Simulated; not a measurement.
# Cr2O2S4Nd, r2SCAN: a self-consistent calculation at fixed positions

Program: an electronic-structure code (development build), plane waves with its own PAW datasets. The cell is a crystal's, with a point defect. It was generated, and needn't be a real material.

## Input

Lengths are in Å, energies in eV and positions fractional. Keys for the starting density, mixing and convergence are left out.

```yaml
crystal:
  lattice:
    - [0.088766, -0.05365, 3.846555]
    - [-0.307123, -7.668881, 0.116005]
    - [5.591953, 0.215001, 2.061506]
  atoms:
    - { symbol: Cr, position: [0.517882, 0.501395, 0.999924] }
    - { symbol: Cr, position: [0.005786, 0.011555, 0.987604] }
    - { symbol: O, position: [0.869004, 0.936863, 0.338298] }
    - { symbol: O, position: [0.133761, 0.066618, 0.670183] }
    - { symbol: S, position: [0.575296, 0.807965, 0.912617] }
    - { symbol: S, position: [0.465939, 0.187034, 0.099206] }
    - { symbol: Nd, position: [0.283555, 0.804373, 0.460432] }
    - { symbol: S, position: [0.864972, 0.532354, 0.268573] }
    - { symbol: S, position: [0.129543, 0.466305, 0.734986] }
kpoints:
  mp_grid: { grid: [5, 3, 3], shift: [0.5, 0.5, 0.5] }
magnetization:
  spin_polarized: false
scf:
  occupations: { method: gaussian, width: 0.0919 }
  lower_state_search: standard
hamiltonian:
  pseudopotentials: { kind: paw }
  xc: r2scan
basis:
  ecutwfc: 500
```

## Result

- Free energy: -18872.1170 eV per cell, -2096.9019 eV per atom (its zero depends on the PAW datasets)
- Energy extrapolated to zero smearing: -18872.0748 eV per cell
- Valence electrons: 78
- k-points at the start of the run: 23
- Spin: not polarised

Electrons near each atom are the smooth valence density's integral over a sphere (radii in Å: Cr 1.40, O 0.95, S 1.32, Nd 1.40). The spheres may overlap, only waves up to 11 Å⁻¹ are summed, and the values aren't ionic charges.

| Atom | Electrons |
|---|---|
| Cr 1 | 13.30 |
| Cr 2 | 13.64 |
| O 3 | 5.62 |
| O 4 | 5.55 |
| S 5 | 5.37 |
| S 6 | 5.26 |
| Nd 7 | 11.53 |
| S 8 | 5.28 |
| S 9 | 5.19 |

Long-wave Fourier components of the smooth valence density, as its integral over the cell times exp(-iG·r), in electrons:

| h k l | d, Å | Re | Im |
|---|---|---|---|
| 0 1 0 | 7.645 | 8.19 | 10.4 |
| 0 0 1 | 5.529 | 15.0 | -1.83 |
| 0 1 -1 | 4.671 | -8.18 | -9.37 |
| 0 1 1 | 4.310 | -1.34 | -8.82 |
| 0 2 0 | 3.823 | 22.7 | 3.18 |
| 1 0 1 | 3.686 | 0.65 | 10.6 |
| 1 0 0 | 3.574 | 3.26 | -5.89 |
| 1 1 1 | 3.324 | 14.9 | 0.45 |
| 1 -1 1 | 3.317 | 17.0 | 3.36 |
| 1 1 0 | 3.311 | 19.9 | -5.70 |
| 0 2 -1 | 3.276 | 15.0 | -8.22 |
| 1 -1 0 | 3.169 | 17.5 | -1.54 |
| 0 2 1 | 3.027 | 19.2 | -3.57 |
| 0 0 2 | 2.764 | 15.9 | 4.49 |

This state isn't known to be the ground state.
